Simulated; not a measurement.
# Cu2Ge2La2, a composed functional: a self-consistent calculation at fixed positions

Program: an electronic-structure code (development build), plane waves with its own PAW datasets. The cell is a known structure type with other elements put in, then strained and with its atoms displaced. It was generated, and needn't be a real material.

## Input

Lengths are in Å, energies in eV and positions fractional. Keys for the starting density, mixing and convergence are left out.

```yaml
crystal:
  lattice:
    - [2.194069, 3.757576, -0.013555]
    - [-2.129226, 3.720138, -0.011978]
    - [-0.002903, -0.027135, 8.065863]
  atoms:
    - { symbol: Cu, position: [0.373493, 0.313227, 0.24418] }
    - { symbol: Cu, position: [0.682467, 0.696888, 0.756309] }
    - { symbol: Ge, position: [0.361235, 0.3235, 0.75027] }
    - { symbol: Ge, position: [0.586078, 0.741685, 0.269309] }
    - { symbol: La, position: [0.943354, 0.054903, 0.001424] }
    - { symbol: La, position: [0.979437, 0.046581, 0.50543] }
kpoints:
  mp_grid: { grid: [5, 5, 3], shift: [0.5, 0.5, 0.0] }
magnetization:
  spin_polarized: false
scf:
  occupations: { method: fermi_dirac }
  lower_state_search: "off"
hamiltonian:
  pseudopotentials: { kind: paw }
  xc: { exchange: rpbe, correlation: pbe }
basis:
  ecutwfc: 420
```

## Result

- Free energy: -34384.7541 eV per cell, -5730.7924 eV per atom (its zero depends on the PAW datasets)
- Energy extrapolated to zero smearing: -34384.7169 eV per cell
- Valence electrons: 88
- k-points at the start of the run: 38
- Spin: not polarised

Electrons near each atom are the smooth valence density's integral over a sphere (radii in Å: Cu 1.40, Ge 1.40, La 1.40). The spheres may overlap, only waves up to 11 Å⁻¹ are summed, and the values aren't ionic charges.

| Atom | Electrons |
|---|---|
| Cu 1 | 18.76 |
| Cu 2 | 18.66 |
| Ge 3 | 13.15 |
| Ge 4 | 13.23 |
| La 5 | 8.20 |
| La 6 | 8.24 |

Long-wave Fourier components of the smooth valence density, as the integral over the cell of the density times exp(-iG·r), in electrons:

| h k l | d, Å | Re | Im |
|---|---|---|---|
| 0 0 1 | 8.066 | -0.19 | 0.33 |
| 0 0 2 | 4.033 | -42.5 | 2.33 |
| 1 0 0 | 3.771 | -23.4 | 3.08 |
| 1 1 0 | 3.738 | -16.2 | 3.27 |
| 0 1 0 | 3.715 | -6.32 | -1.98 |
| 1 0 -1 | 3.421 | 11.8 | -6.18 |
| 1 0 1 | 3.411 | -11.5 | 7.27 |
| 1 1 -1 | 3.401 | -5.99 | 6.47 |
| 1 1 1 | 3.383 | 5.98 | -2.29 |
| 0 1 -1 | 3.378 | 8.47 | 1.62 |
| 0 1 1 | 3.370 | -9.34 | -4.56 |
| 1 0 -2 | 2.760 | 38.4 | 3.24 |
| 1 1 -2 | 2.751 | 26.5 | -2.60 |
| 1 0 2 | 2.749 | 32.7 | -0.71 |

This state isn't known to be the ground state.
